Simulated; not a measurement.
# In3Au2Ca2, a composed functional: a self-consistent calculation at fixed positions

Program: an electronic-structure code (development build), plane waves with its own PAW datasets. The cell is a crystal's, with a point defect. It was generated, and needn't be a real material.

## Input

Lengths are in Å, energies in eV and positions fractional. Keys for the starting density, mixing and convergence are left out.

```yaml
crystal:
  lattice:
    - [4.436609, 0.009742, -0.004236]
    - [2.206832, -5.200968, 0.00364]
    - [0.007051, 0.008139, -7.367291]
  atoms:
    - { symbol: In, position: [0.393213, 0.273627, 0.011121] }
    - { symbol: In, position: [0.599025, 0.793742, 0.468902] }
    - { symbol: In, position: [0.727556, 0.705195, 0.044735] }
    - { symbol: Au, position: [0.821974, 0.429918, 0.704333] }
    - { symbol: Au, position: [0.267241, 0.581702, 0.270566] }
    - { symbol: Ca, position: [0.124378, 0.77533, 0.737654] }
    - { symbol: Ca, position: [0.863563, 0.128793, 0.278298] }
kpoints:
  mp_grid: { grid: [5, 4, 3], shift: [0.0, 0.0, 0.5] }
magnetization:
  spin_polarized: false
scf:
  occupations: { method: fermi_dirac }
  lower_state_search: "off"
hamiltonian:
  pseudopotentials: { kind: paw }
  xc: { exchange: pbe, correlation: pbe }
basis:
  ecutwfc: 420
```

## Result

- Free energy: -46726.9404 eV per cell, -6675.2772 eV per atom (its zero depends on the PAW datasets)
- Energy extrapolated to zero smearing: -46726.8750 eV per cell
- Valence electrons: 97
- k-points at the start of the run: 31
- Spin: not polarised

Electrons near each atom are the smooth valence density's integral over a sphere (radii in Å: In 1.40, Au 1.40, Ca 1.40). The spheres may overlap, only waves up to 11 Å⁻¹ are summed, and the values aren't ionic charges.

| Atom | Electrons |
|---|---|
| In 1 | 11.63 |
| In 2 | 11.68 |
| In 3 | 11.57 |
| Au 4 | 17.88 |
| Au 5 | 18.04 |
| Ca 6 | 8.56 |
| Ca 7 | 8.58 |

Long-wave Fourier components of the smooth valence density, as its integral over the cell times exp(-iG·r), in electrons:

| h k l | d, Å | Re | Im |
|---|---|---|---|
| 0 0 1 | 7.367 | 1.92 | -6.76 |
| 0 1 0 | 5.206 | -23.4 | 13.0 |
| 0 1 -1 | 4.256 | -6.93 | -5.00 |
| 0 1 1 | 4.247 | 2.81 | -12.0 |
| 1 0 0 | 4.088 | -2.22 | 8.00 |
| 1 1 0 | 4.075 | 0.05 | 0.25 |
| 0 0 2 | 3.684 | -12.8 | -5.29 |
| 1 0 1 | 3.579 | -16.2 | 5.41 |
| 1 0 -1 | 3.571 | 9.01 | -13.9 |
| 1 1 1 | 3.567 | 11.0 | 6.10 |
| 1 1 -1 | 3.564 | -26.4 | 16.7 |
| 0 1 -2 | 3.010 | 15.2 | -4.05 |
| 0 1 2 | 3.004 | 11.4 | 8.86 |
| 1 0 2 | 2.740 | -13.4 | 4.41 |

This state isn't known to be the ground state.
